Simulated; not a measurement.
# Li2SnTl, PBE: a self-consistent calculation at fixed positions

Program: an electronic-structure code (development build), plane waves with its own PAW datasets. The cell is a known structure type with other elements put in, then strained and with its atoms displaced. It was generated, and needn't be a real material.

## Input

Lengths are in Å, energies in eV and positions fractional. Keys for the starting density, mixing and convergence are left out.

```yaml
crystal:
  lattice:
    - [-2.4e-05, 3.423013, 3.471331]
    - [3.44867, 0.009643, 3.461664]
    - [3.446039, 3.410715, 0.012273]
  atoms:
    - { symbol: Li, position: [0.243796, 0.250845, 0.209276] }
    - { symbol: Li, position: [0.704097, 0.821868, 0.739126] }
    - { symbol: Sn, position: [0.529892, 0.458235, 0.500446] }
    - { symbol: Tl, position: [0.024622, 0.981885, 0.010424] }
kpoints:
  mp_grid: { grid: [5, 5, 5], shift: [0.0, 0.0, 0.0] }
magnetization:
  spin_polarized: false
scf:
  occupations: { method: fermi_dirac }
  lower_state_search: "off"
hamiltonian:
  pseudopotentials: { kind: paw }
  xc: pbe
basis:
  ecutwfc: 420
```

## Result

- Free energy: -17878.5414 eV per cell, -4469.6353 eV per atom (its zero depends on the PAW datasets)
- Energy extrapolated to zero smearing: -17878.5015 eV per cell
- Valence electrons: 33
- k-points at the start of the run: 63
- Spin: not polarised

Electrons near each atom are the smooth valence density's integral over a sphere (radii in Å: Li 1.40, Sn 1.40, Tl 1.40). The spheres may overlap, only waves up to 11 Å⁻¹ are summed, and the values aren't ionic charges.

| Atom | Electrons |
|---|---|
| Li 1 | 2.71 |
| Li 2 | 2.78 |
| Sn 3 | 12.24 |
| Tl 4 | 11.32 |

Long-wave Fourier components of the smooth valence density, as its integral over the cell times exp(-iG·r), in electrons:

| h k l | d, Å | Re | Im |
|---|---|---|---|
| 1 0 0 | 3.980 | -1.64 | 0.42 |
| 1 1 1 | 3.980 | -2.04 | -1.74 |
| 0 1 0 | 3.965 | 0.08 | -1.82 |
| 0 0 1 | 3.961 | -0.78 | -0.47 |
| 1 1 0 | 3.460 | 13.1 | 0.62 |
| 0 1 1 | 3.447 | 12.9 | 2.99 |
| 1 0 1 | 3.412 | 12.8 | -4.73 |
| 1 2 1 | 2.443 | 14.5 | 1.82 |
| 1 0 -1 | 2.441 | 14.9 | -1.68 |
| 2 1 1 | 2.437 | 14.8 | -1.28 |
| 1 -1 0 | 2.426 | 13.8 | -3.07 |
| 1 1 2 | 2.424 | 14.7 | 0.36 |
| 0 1 -1 | 2.422 | 14.4 | 1.42 |
| 2 2 1 | 2.087 | -0.51 | -1.38 |

This state isn't known to be the ground state.
